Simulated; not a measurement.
# Pb3Tb, r2SCAN: a self-consistent calculation at fixed positions

Program: an electronic-structure code (development build), plane waves with its own PAW datasets. The cell is strained, with displaced atoms. It was generated, and needn't be a real material.

## Input

Lengths are in Å, energies in eV and positions fractional. Keys for the starting density, mixing and convergence are left out.

```yaml
crystal:
  lattice:
    - [4.968532, 0.000995, 0.001395]
    - [0.000995, 4.968221, -0.001766]
    - [0.001395, -0.001766, 4.969634]
  atoms:
    - { symbol: Pb, position: [0.012221, 0.500783, 0.496359] }
    - { symbol: Pb, position: [0.512422, 0.001551, 0.506997] }
    - { symbol: Pb, position: [0.513622, 0.499755, 0.999935] }
    - { symbol: Tb, position: [0.00121, 0.010764, 0.005815] }
kpoints:
  mp_grid: { grid: [4, 4, 4], shift: [0.5, 0.5, 0.5] }
magnetization:
  spin_polarized: false
scf:
  occupations: { method: fermi_dirac }
  lower_state_search: standard
hamiltonian:
  pseudopotentials: { kind: paw }
  xc: r2scan
basis:
  ecutwfc: 500
```

## Result

- Free energy: -45715.7061 eV per cell, -11428.9265 eV per atom (its zero depends on the PAW datasets)
- Energy extrapolated to zero smearing: -45715.6031 eV per cell
- Valence electrons: 61
- k-points at the start of the run: 32
- Spin: not polarised

Electrons near each atom are the smooth valence density's integral over a sphere (radii in Å: Pb 1.40, Tb 1.40). The spheres may overlap, only waves up to 11 Å⁻¹ are summed, and the values aren't ionic charges.

| Atom | Electrons |
|---|---|
| Pb 1 | 12.02 |
| Pb 2 | 12.02 |
| Pb 3 | 12.02 |
| Tb 4 | 16.73 |

Long-wave Fourier components of the smooth valence density, as its integral over the cell times exp(-iG·r), in electrons:

| h k l | d, Å | Re | Im |
|---|---|---|---|
| 0 0 1 | 4.970 | 4.44 | -0.33 |
| 1 0 0 | 4.968 | 4.48 | 0.83 |
| 0 1 0 | 4.968 | 4.41 | -1.11 |
| 0 1 -1 | 3.515 | 4.14 | -0.95 |
| 1 0 1 | 3.515 | 4.11 | -0.41 |
| 1 1 0 | 3.514 | 4.14 | -0.22 |
| 1 0 -1 | 3.513 | 4.20 | 1.70 |
| 1 -1 0 | 3.513 | 4.13 | 1.25 |
| 0 1 1 | 3.512 | 4.08 | -0.74 |
| 1 -1 1 | 2.870 | 32.5 | -1.49 |
| 1 1 -1 | 2.869 | 32.5 | -2.09 |
| 1 1 1 | 2.869 | 32.4 | -3.20 |
| 1 -1 -1 | 2.867 | 32.4 | -0.38 |
| 0 0 2 | 2.485 | 27.7 | -0.97 |

This state isn't known to be the ground state.
